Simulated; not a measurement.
# V2As2, PBE: a self-consistent calculation at fixed positions

Program: an electronic-structure code (development build), plane waves with its own PAW datasets. The cell is a known structure type with other elements put in, at an estimated volume. It was generated, and needn't be a real material.

## Input

Lengths are in Å, energies in eV and positions fractional. Keys for the starting density, mixing and convergence are left out.

```yaml
crystal:
  lattice:
    - [0.0, 3.345556, 0.0]
    - [3.345556, 0.0, 0.0]
    - [1.672778, 1.672778, -5.721604]
  atoms:
    - { symbol: V, position: [0.0, 0.0, 0.0] }
    - { symbol: V, position: [0.75, 0.25, 0.5] }
    - { symbol: As, position: [0.5, 0.5, 0.0] }
    - { symbol: As, position: [0.25, 0.75, 0.5] }
kpoints:
  mp_grid: { grid: [6, 6, 3], shift: [0.5, 0.5, 0.0] }
magnetization:
  spin_polarized: false
scf:
  occupations: { method: fermi_dirac }
  lower_state_search: "off"
hamiltonian:
  pseudopotentials: { kind: paw }
  xc: pbe
basis:
  ecutwfc: 420
```

## Result

- Free energy: -15536.7047 eV per cell, -3884.1762 eV per atom (its zero depends on the PAW datasets)
- Energy extrapolated to zero smearing: -15536.6363 eV per cell
- Valence electrons: 56
- k-points at the start of the run: 33
- Spin: not polarised

Electrons near each atom are the smooth valence density's integral over a sphere (radii in Å: V 1.40, As 1.40). The spheres may overlap, only waves up to 11 Å⁻¹ are summed, and the values aren't ionic charges.

| Atom | Electrons |
|---|---|
| V 1 | 12.43 |
| V 2 | 12.43 |
| As 3 | 14.42 |
| As 4 | 14.42 |

Long-wave Fourier components of the smooth valence density, as its integral over the cell times exp(-iG·r), in electrons:

| h k l | d, Å | Re | Im |
|---|---|---|---|
| 0 1 0 | 3.211 | -1.71 | 1.71 |
| 0 1 1 | 3.211 | -1.71 | -1.71 |
| 1 0 0 | 3.211 | -1.71 | -1.71 |
| 1 0 1 | 3.211 | -1.71 | 1.71 |
| 0 0 2 | 2.861 | 35.6 | 0.00 |
| 0 1 2 | 2.515 | -1.62 | 1.62 |
| 0 1 -1 | 2.515 | -1.62 | -1.62 |
| 1 0 2 | 2.515 | -1.62 | -1.62 |
| 1 0 -1 | 2.515 | -1.62 | 1.62 |
| 1 1 0 | 2.186 | 28.1 | 0.00 |
| 1 1 2 | 2.186 | 28.1 | 0.00 |
| 1 -1 1 | 2.186 | 28.1 | 0.00 |
| 1 -1 -1 | 2.186 | 28.1 | 0.00 |
| 0 1 3 | 1.889 | -1.45 | -1.45 |

This state isn't known to be the ground state.
